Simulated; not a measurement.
# HoSb2P2, a composed functional: a self-consistent calculation at fixed positions

Program: an electronic-structure code (development build), plane waves with its own PAW datasets. The cell is a known structure type with other elements put in, at an estimated volume. It was generated, and needn't be a real material.

## Input

Lengths are in Å, energies in eV and positions fractional. Keys for the starting density, mixing and convergence are left out.

```yaml
crystal:
  lattice:
    - [0.0, 4.400118, 0.0]
    - [4.400118, 0.0, 0.0]
    - [2.200059, 2.200059, -5.338362]
  atoms:
    - { symbol: Ho, position: [0.0, 0.0, 0.0] }
    - { symbol: Sb, position: [0.75, 0.25, 0.5] }
    - { symbol: Sb, position: [0.25, 0.75, 0.5] }
    - { symbol: P, position: [0.376, 0.376, 0.248] }
    - { symbol: P, position: [0.624, 0.624, 0.752] }
kpoints:
  mp_grid: { grid: [5, 5, 4], shift: [0.5, 0.5, 0.0] }
magnetization:
  spin_polarized: false
scf:
  occupations: { method: methfessel_paxton, width: 0.0244 }
  lower_state_search: "off"
hamiltonian:
  pseudopotentials: { kind: paw }
  xc: { exchange: { rpbe: 0.6, b88: 0.4 }, correlation: vwn5 }
basis:
  ecutwfc: 420
```

## Result

- Free energy: -26072.9091 eV per cell, -5214.5818 eV per atom (its zero depends on the PAW datasets)
- Energy extrapolated to zero smearing: -26072.9088 eV per cell
- Valence electrons: 61
- k-points at the start of the run: 33
- Spin: not polarised

Electrons near each atom are the smooth valence density's integral over a sphere (radii in Å: Ho 1.40, Sb 1.40, P 1.39). The spheres may overlap, only waves up to 11 Å⁻¹ are summed, and the values aren't ionic charges.

| Atom | Electrons |
|---|---|
| Ho 1 | 18.97 |
| Sb 2 | 13.40 |
| Sb 3 | 13.40 |
| P 4 | 4.73 |
| P 5 | 4.73 |

Long-wave Fourier components of the smooth valence density, as its integral over the cell times exp(-iG·r), in electrons:

| h k l | d, Å | Re | Im |
|---|---|---|---|
| 0 0 1 | 5.338 | -6.84 | 0.00 |
| 0 1 0 | 4.068 | 12.0 | 0.00 |
| 0 1 1 | 4.068 | 12.0 | 0.00 |
| 1 0 0 | 4.068 | 12.0 | 0.00 |
| 1 0 1 | 4.068 | 12.0 | 0.00 |
| 1 1 1 | 3.111 | -0.41 | 0.00 |
| 1 -1 0 | 3.111 | -0.41 | 0.00 |
| 0 1 2 | 2.767 | 15.0 | 0.00 |
| 0 1 -1 | 2.767 | 15.0 | 0.00 |
| 1 0 2 | 2.767 | 15.0 | 0.00 |
| 1 0 -1 | 2.767 | 15.0 | 0.00 |
| 1 1 0 | 2.688 | 28.8 | 0.00 |
| 1 1 2 | 2.688 | 28.8 | 0.00 |
| 1 -1 1 | 2.688 | 28.8 | 0.00 |

A later search on this cell and these settings reached a state 3.3 meV per atom lower, so the state above isn't the ground state.
